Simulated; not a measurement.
# Au4Be4, r2SCAN: a self-consistent calculation at fixed positions

Program: an electronic-structure code (development build), plane waves with its own PAW datasets. The cell is strained, with displaced atoms. It was generated, and needn't be a real material.

## Input

Lengths are in Å, energies in eV and positions fractional. Keys for the starting density, mixing and convergence are left out.

```yaml
crystal:
  lattice:
    - [4.640612, 0.002799, 0.002371]
    - [0.002799, 4.654777, 0.006254]
    - [0.002371, 0.006254, 4.653081]
  atoms:
    - { symbol: Au, position: [0.153623, 0.14997, 0.148092] }
    - { symbol: Au, position: [0.349857, 0.846984, 0.659901] }
    - { symbol: Au, position: [0.664268, 0.357665, 0.851606] }
    - { symbol: Au, position: [0.840726, 0.643136, 0.348416] }
    - { symbol: Be, position: [0.85376, 0.846226, 0.849403] }
    - { symbol: Be, position: [0.654106, 0.156953, 0.345542] }
    - { symbol: Be, position: [0.341595, 0.666575, 0.15379] }
    - { symbol: Be, position: [0.151612, 0.345237, 0.659063] }
kpoints:
  mp_grid: { grid: [4, 4, 4], shift: [0.0, 0.5, 0.5] }
magnetization:
  spin_polarized: false
scf:
  occupations: { method: cold, width: 0.0162 }
  lower_state_search: "off"
hamiltonian:
  pseudopotentials: { kind: paw }
  xc: r2scan
basis:
  ecutwfc: 500
```

## Result

- Free energy: -53028.3288 eV per cell, -6628.5411 eV per atom (its zero depends on the PAW datasets)
- Energy extrapolated to zero smearing: -53028.3287 eV per cell
- Valence electrons: 84
- k-points at the start of the run: 32
- Spin: not polarised

Electrons near each atom are the smooth valence density's integral over a sphere (radii in Å: Au 1.40, Be 1.31). The spheres may overlap, only waves up to 11 Å⁻¹ are summed, and the values aren't ionic charges.

| Atom | Electrons |
|---|---|
| Au 1 | 18.14 |
| Au 2 | 18.13 |
| Au 3 | 18.15 |
| Au 4 | 18.14 |
| Be 5 | 2.07 |
| Be 6 | 2.03 |
| Be 7 | 2.06 |
| Be 8 | 2.04 |

Long-wave Fourier components of the smooth valence density, as its integral over the cell times exp(-iG·r), in electrons:

| h k l | d, Å | Re | Im |
|---|---|---|---|
| 0 1 0 | 4.655 | -1.28 | 0.26 |
| 0 0 1 | 4.653 | 1.25 | 0.47 |
| 1 0 0 | 4.641 | 0.23 | 1.01 |
| 0 1 1 | 3.295 | -0.49 | -21.8 |
| 1 1 0 | 3.288 | -0.03 | -25.6 |
| 1 0 1 | 3.288 | 0.78 | -21.9 |
| 0 1 -1 | 3.286 | 1.37 | -22.1 |
| 1 -1 0 | 3.284 | -0.40 | -22.6 |
| 1 0 -1 | 3.284 | 0.21 | 21.0 |
| 1 1 1 | 2.689 | 9.31 | 20.9 |
| 1 -1 -1 | 2.685 | 8.57 | 21.8 |
| 1 1 -1 | 2.682 | 7.87 | -22.6 |
| 1 -1 1 | 2.682 | 7.43 | -22.5 |
| 0 2 0 | 2.327 | -9.98 | -0.07 |

This state isn't known to be the ground state.
